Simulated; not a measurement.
# Au6Sn6K2, revPBE: a self-consistent calculation at fixed positions

Program: an electronic-structure code (development build), plane waves with its own PAW datasets. The cell is disordered. It was generated, and needn't be a real material.

## Input

Lengths are in Å, energies in eV and positions fractional. Keys for the starting density, mixing and convergence are left out.

```yaml
crystal:
  lattice:
    - [6.924062, -0.412136, -0.684718]
    - [-0.777123, 6.863168, 0.718296]
    - [1.357897, -0.915016, 7.308662]
  atoms:
    - { symbol: Au, position: [0.113949, 0.663173, 0.921998] }
    - { symbol: Au, position: [0.08324, 0.905491, 0.591839] }
    - { symbol: Au, position: [0.784944, 0.428948, 0.128578] }
    - { symbol: Au, position: [0.339742, 0.103218, 0.825607] }
    - { symbol: Au, position: [0.489705, 0.579655, 0.934407] }
    - { symbol: Au, position: [0.81429, 0.570321, 0.694708] }
    - { symbol: Sn, position: [0.028971, 0.275481, 0.734198] }
    - { symbol: Sn, position: [0.903581, 0.157486, 0.389992] }
    - { symbol: Sn, position: [0.158843, 0.670483, 0.292408] }
    - { symbol: Sn, position: [0.706509, 0.950793, 0.741142] }
    - { symbol: Sn, position: [0.776207, 0.745705, 0.376475] }
    - { symbol: Sn, position: [0.203981, 0.308665, 0.126616] }
    - { symbol: K, position: [0.536051, 0.990425, 0.158558] }
    - { symbol: K, position: [0.440724, 0.373729, 0.483553] }
kpoints:
  mp_grid: { grid: [3, 3, 3], shift: [0.5, 0.0, 0.0] }
magnetization:
  spin_polarized: false
scf:
  occupations: { method: gaussian, width: 0.0375 }
  lower_state_search: "off"
hamiltonian:
  pseudopotentials: { kind: paw }
  xc: revpbe
basis:
  ecutwfc: 420
```

## Result

- Free energy: -118218.0031 eV per cell, -8444.1431 eV per atom (its zero depends on the PAW datasets)
- Energy extrapolated to zero smearing: -118217.9991 eV per cell
- Valence electrons: 216
- k-points at the start of the run: 14
- Spin: not polarised

Electrons near each atom are the smooth valence density's integral over a sphere (radii in Å: Au 1.40, Sn 1.40, K 1.40). The spheres may overlap, only waves up to 11 Å⁻¹ are summed, and the values aren't ionic charges.

| Atom | Electrons |
|---|---|
| Au 1 | 17.79 |
| Au 2 | 17.94 |
| Au 3 | 17.76 |
| Au 4 | 17.82 |
| Au 5 | 17.78 |
| Au 6 | 17.89 |
| Sn 7 | 12.30 |
| Sn 8 | 12.32 |
| Sn 9 | 12.29 |
| Sn 10 | 12.23 |
| Sn 11 | 12.37 |
| Sn 12 | 12.28 |
| K 13 | 7.94 |
| K 14 | 7.91 |

Long-wave Fourier components of the smooth valence density, as its integral over the cell times exp(-iG·r), in electrons:

| h k l | d, Å | Re | Im |
|---|---|---|---|
| 0 0 1 | 7.456 | 12.2 | 23.7 |
| 1 0 0 | 6.831 | 28.3 | 2.66 |
| 0 1 0 | 6.829 | -19.0 | 10.0 |
| 1 -1 0 | 5.324 | 6.23 | -18.3 |
| 1 0 1 | 5.267 | -18.9 | -17.4 |
| 0 1 -1 | 5.098 | -22.3 | -18.3 |
| 0 1 1 | 4.977 | -33.4 | 9.20 |
| 1 0 -1 | 4.835 | -31.0 | -20.0 |
| 1 -1 1 | 4.520 | -5.95 | 17.6 |
| 1 1 0 | 4.452 | -10.0 | -6.89 |
| 1 -1 -1 | 4.167 | -34.3 | -7.70 |
| 1 1 1 | 3.892 | -2.88 | -17.5 |
| 1 1 -1 | 3.757 | -19.4 | 3.47 |
| 0 0 2 | 3.728 | -18.6 | 4.72 |

This state isn't known to be the ground state.
